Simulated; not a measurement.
# Rh4Sn4Se4, r2SCAN: a self-consistent calculation at fixed positions

Program: an electronic-structure code (development build), plane waves with its own PAW datasets. The cell is a known structure type with other elements put in, at an estimated volume. It was generated, and needn't be a real material.

## Input

Lengths are in Å, energies in eV and positions fractional. Keys for the starting density, mixing and convergence are left out.

```yaml
crystal:
  lattice:
    - [6.19748, 0.0, 0.0]
    - [0.0, 6.19748, 0.0]
    - [0.0, 0.0, 6.19748]
  atoms:
    - { symbol: Rh, position: [0.9939, 0.9939, 0.9939] }
    - { symbol: Rh, position: [0.5061, 0.0061, 0.4939] }
    - { symbol: Rh, position: [0.4939, 0.5061, 0.0061] }
    - { symbol: Rh, position: [0.0061, 0.4939, 0.5061] }
    - { symbol: Sn, position: [0.61403, 0.61403, 0.61403] }
    - { symbol: Sn, position: [0.88597, 0.38597, 0.11403] }
    - { symbol: Sn, position: [0.11403, 0.88597, 0.38597] }
    - { symbol: Sn, position: [0.38597, 0.11403, 0.88597] }
    - { symbol: Se, position: [0.3838, 0.3838, 0.3838] }
    - { symbol: Se, position: [0.1162, 0.6162, 0.8838] }
    - { symbol: Se, position: [0.8838, 0.1162, 0.6162] }
    - { symbol: Se, position: [0.6162, 0.8838, 0.1162] }
kpoints:
  mp_grid: { grid: [3, 3, 3], shift: [0.5, 0.5, 0.5] }
magnetization:
  spin_polarized: false
scf:
  occupations: { method: methfessel_paxton, width: 0.1622 }
  lower_state_search: "off"
hamiltonian:
  pseudopotentials: { kind: paw }
  xc: r2scan
basis:
  ecutwfc: 500
```

## Result

- Free energy: -71732.3942 eV per cell, -5977.6995 eV per atom (its zero depends on the PAW datasets)
- Energy extrapolated to zero smearing: -71732.3853 eV per cell
- Valence electrons: 188
- k-points at the start of the run: 4
- Spin: not polarised

Electrons near each atom are the smooth valence density's integral over a sphere (radii in Å: Rh 1.40, Sn 1.40, Se 1.40). The spheres may overlap, only waves up to 11 Å⁻¹ are summed, and the values aren't ionic charges.

| Atom | Electrons |
|---|---|
| Rh 1 | 16.44 |
| Rh 2 | 16.44 |
| Rh 3 | 16.44 |
| Rh 4 | 16.44 |
| Sn 5 | 12.39 |
| Sn 6 | 12.39 |
| Sn 7 | 12.39 |
| Sn 8 | 12.39 |
| Se 9 | 15.24 |
| Se 10 | 15.24 |
| Se 11 | 15.24 |
| Se 12 | 15.24 |

Long-wave Fourier components of the smooth valence density, as its integral over the cell times exp(-iG·r), in electrons:

| h k l | d, Å | Re | Im |
|---|---|---|---|
| 0 1 1 | 4.382 | 0.00 | 7.22 |
| 0 1 -1 | 4.382 | 0.00 | 7.22 |
| 1 0 1 | 4.382 | 0.00 | 7.22 |
| 1 0 -1 | 4.382 | 0.00 | -7.22 |
| 1 1 0 | 4.382 | 0.00 | 7.22 |
| 1 -1 0 | 4.382 | 0.00 | 7.22 |
| 1 1 1 | 3.578 | 12.9 | 3.72 |
| 1 1 -1 | 3.578 | 12.9 | -3.72 |
| 1 -1 1 | 3.578 | 12.9 | -3.72 |
| 1 -1 -1 | 3.578 | 12.9 | 3.72 |
| 0 0 2 | 3.099 | 53.5 | 0.00 |
| 0 2 0 | 3.099 | 53.5 | 0.00 |
| 2 0 0 | 3.099 | 53.5 | 0.00 |
| 0 1 2 | 2.772 | 0.00 | -5.03 |

This state isn't known to be the ground state.
